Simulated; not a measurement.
# Si3LaCo, HSE06: a self-consistent calculation at fixed positions

Program: an electronic-structure code (development build), plane waves with its own PAW datasets. The cell is a known structure type with other elements put in, then strained and with its atoms displaced. It was generated, and needn't be a real material.

## Input

Lengths are in Å, energies in eV and positions fractional. Keys for the starting density, mixing and convergence are left out.

```yaml
crystal:
  lattice:
    - [0.042952, 4.274059, 0.018343]
    - [4.199881, 0.042952, 0.034659]
    - [2.082102, 2.137699, -4.717092]
  atoms:
    - { symbol: Si, position: [0.735181, 0.783194, 0.44609] }
    - { symbol: La, position: [0.348487, 0.332389, 0.358958] }
    - { symbol: Si, position: [0.638016, 0.098989, 0.796952] }
    - { symbol: Si, position: [0.045203, 0.620466, 0.767493] }
    - { symbol: Co, position: [0.997958, 0.0033, 0.96525], spin: 3.0 }
kpoints:
  mp_grid: { grid: [5, 5, 4], shift: [0, 0, 0] }
magnetization:
  spin_polarized: true
scf:
  occupations: { method: fermi_dirac }
hamiltonian:
  pseudopotentials: { kind: paw }
  xc: hse06
basis:
  ecutwfc: 420
```

## Result

- Free energy: -13289.2087 eV per cell, -2657.8417 eV per atom (its zero depends on the PAW datasets)
- Energy extrapolated to zero smearing: -13289.1940 eV per cell
- Valence electrons: 40
- k-points at the start of the run: 51
- Spin: collinear, with every site's spin moment under 0.01 μB

Electrons near each atom are the smooth valence density's integral over a sphere (radii in Å: Si 1.40, La 1.40, Co 1.39). The spheres may overlap, only waves up to 11 Å⁻¹ are summed, and the values aren't ionic charges.

| Atom | Electrons |
|---|---|
| Si 1 | 3.55 |
| La 2 | 8.37 |
| Si 3 | 3.71 |
| Si 4 | 3.61 |
| Co 5 | 17.43 |

Long-wave Fourier components of the smooth valence density, as its integral over the cell times exp(-iG·r), in electrons:

| h k l | d, Å | Re | Im |
|---|---|---|---|
| 0 0 1 | 4.743 | 8.85 | 1.68 |
| 1 0 0 | 3.909 | 11.3 | -1.78 |
| 1 0 1 | 3.884 | 12.2 | 8.17 |
| 0 1 0 | 3.863 | 11.9 | -3.29 |
| 0 1 1 | 3.816 | 12.2 | 6.23 |
| 1 1 1 | 3.026 | 15.4 | 1.73 |
| 1 -1 0 | 2.965 | 15.5 | 0.15 |
| 1 1 0 | 2.572 | 9.44 | 3.75 |
| 1 0 -1 | 2.552 | 14.2 | -2.84 |
| 0 1 -1 | 2.546 | 13.8 | -2.88 |
| 1 0 2 | 2.532 | 12.0 | 4.04 |
| 1 1 2 | 2.530 | 7.59 | 1.94 |
| 1 -1 1 | 2.521 | 8.60 | -0.30 |
| 1 -1 -1 | 2.508 | 8.89 | 1.15 |

This state isn't known to be the ground state.
